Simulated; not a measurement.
# Rh3Pa, PBE: a self-consistent calculation at fixed positions

Program: an electronic-structure code (development build), plane waves with its own PAW datasets. The cell matches entry 1523566 of the Crystallography Open Database, at 1.038 times its volume per atom.

## Input

Lengths are in Å, energies in eV and positions fractional. Keys for the starting density, mixing and convergence are left out.

```yaml
crystal:
  lattice:
    - [4.088145, 0.0, 0.0]
    - [0.0, 4.088145, 0.0]
    - [0.0, 0.0, 4.088145]
  atoms:
    - { symbol: Rh, position: [0.0, 0.5, 0.5] }
    - { symbol: Rh, position: [0.5, 0.0, 0.5] }
    - { symbol: Rh, position: [0.5, 0.5, 0.0] }
    - { symbol: Pa, position: [0.0, 0.0, 0.0] }
kpoints:
  mp_grid: { grid: [5, 5, 5], shift: [0.0, 0.0, 0.0] }
magnetization:
  spin_polarized: false
scf:
  occupations: { method: fermi_dirac }
  lower_state_search: "off"
hamiltonian:
  pseudopotentials: { kind: paw }
  xc: pbe
basis:
  ecutwfc: 420
```

## Result

- Free energy: -32860.0358 eV per cell, -8215.0090 eV per atom (its zero depends on the PAW datasets)
- Energy extrapolated to zero smearing: -32859.9715 eV per cell
- Valence electrons: 64
- k-points at the start of the run: 10
- Spin: not polarised

Electrons near each atom are the smooth valence density's integral over a sphere (radii in Å: Rh 1.40, Pa 1.40). The spheres may overlap, only waves up to 11 Å⁻¹ are summed, and the values aren't ionic charges.

| Atom | Electrons |
|---|---|
| Rh 1 | 16.33 |
| Rh 2 | 16.33 |
| Rh 3 | 16.33 |
| Pa 4 | 9.88 |

Long-wave Fourier components of the smooth valence density, as its integral over the cell times exp(-iG·r), in electrons:

| h k l | d, Å | Re | Im |
|---|---|---|---|
| 0 0 1 | 4.088 | -5.86 | 0.00 |
| 0 1 0 | 4.088 | -5.86 | 0.00 |
| 1 0 0 | 4.088 | -5.86 | 0.00 |
| 0 1 1 | 2.891 | -6.03 | 0.00 |
| 0 1 -1 | 2.891 | -6.03 | 0.00 |
| 1 0 1 | 2.891 | -6.03 | 0.00 |
| 1 0 -1 | 2.891 | -6.03 | 0.00 |
| 1 1 0 | 2.891 | -6.03 | 0.00 |
| 1 -1 0 | 2.891 | -6.03 | 0.00 |
| 1 1 1 | 2.360 | 27.7 | 0.00 |
| 1 1 -1 | 2.360 | 27.7 | 0.00 |
| 1 -1 1 | 2.360 | 27.7 | 0.00 |
| 1 -1 -1 | 2.360 | 27.7 | 0.00 |
| 0 0 2 | 2.044 | 22.3 | 0.00 |

This state isn't known to be the ground state.
